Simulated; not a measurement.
# Mn2Sb2, LDA: a self-consistent calculation at fixed positions

Program: an electronic-structure code (development build), plane waves with its own PAW datasets. The cell is a known structure type with other elements put in, at an estimated volume. It was generated, and needn't be a real material.

## Input

Lengths are in Å, energies in eV and positions fractional. Keys for the starting density, mixing and convergence are left out.

```yaml
crystal:
  lattice:
    - [2.09892, 3.635434, 0.0]
    - [-2.09892, 3.635434, 0.0]
    - [0.0, 0.0, 5.558971]
  atoms:
    - { symbol: Mn, position: [0.0, 0.0, 0.0], spin: 2.71, spin_axis: [-0.79244, 0.18948, -0.57977] }
    - { symbol: Mn, position: [0.0, 0.0, 0.5], spin: 2.71, spin_axis: [-0.31307, 0.19981, -0.92847] }
    - { symbol: Sb, position: [0.33333, 0.33334, 0.25] }
    - { symbol: Sb, position: [0.66666, 0.66667, 0.75] }
kpoints:
  mp_grid: { grid: [5, 5, 3], shift: [0.0, 0.0, 0.5] }
magnetization:
  noncollinear: true
  spin_orbit: false
scf:
  occupations: { method: gaussian, width: 0.1405 }
hamiltonian:
  pseudopotentials: { kind: paw }
  xc: lda
basis:
  ecutwfc: 420
```

## Result

The moments were held by a constraint that the input above leaves out: spin_locking {"lock_directions": true}.

- Free energy: -20353.3036 eV per cell, -5088.3259 eV per atom (its zero depends on the PAW datasets)
- Energy extrapolated to zero smearing: -20353.2933 eV per cell
- Valence electrons: 60
- k-points at the start of the run: 10
- Spin: spinor wavefunctions
- Total spin moment of the cell: about (-3.5, 1.2, -4.8) μB

Electrons near each atom are the smooth valence density's integral over a sphere (radii in Å: Mn 1.40, Sb 1.40). The spheres may overlap, only waves up to 11 Å⁻¹ are summed, and the values aren't ionic charges. The spin moments are the program's own, under a smooth weight round each atom that overlaps its neighbours', so an atom can show some of a neighbour's spin and they needn't add up to the total.

| Atom | Electrons | Spin moment (x, y, z), μB |
|---|---|---|
| Mn 1 | 14.31 | -2.38, 0.57, -1.76 |
| Mn 2 | 14.31 | -0.95, 0.60, -2.80 |
| Sb 3 | 13.18 | 0.03, -0.01, 0.05 |
| Sb 4 | 13.18 | 0.03, -0.01, 0.05 |

Long-wave Fourier components of the smooth valence density, as its integral over the cell times exp(-iG·r), in electrons:

| h k l | d, Å | Re | Im |
|---|---|---|---|
| 1 0 0 | 3.635 | 12.8 | 0.00 |
| 0 1 0 | 3.635 | 12.8 | 0.00 |
| 1 1 0 | 3.635 | 12.8 | 0.00 |
| 0 1 1 | 3.043 | -15.5 | 0.00 |
| 0 1 -1 | 3.043 | 15.5 | 0.00 |
| 1 0 1 | 3.043 | -15.5 | 0.00 |
| 1 0 -1 | 3.043 | 15.5 | 0.00 |
| 1 1 1 | 3.043 | 15.5 | 0.00 |
| 1 1 -1 | 3.043 | -15.5 | 0.00 |
| 0 0 2 | 2.780 | 3.01 | 0.00 |
| 0 1 2 | 2.208 | 23.0 | 0.00 |
| 0 1 -2 | 2.208 | 23.0 | 0.00 |
| 1 0 2 | 2.208 | 23.0 | 0.00 |
| 1 0 -2 | 2.208 | 23.0 | 0.00 |
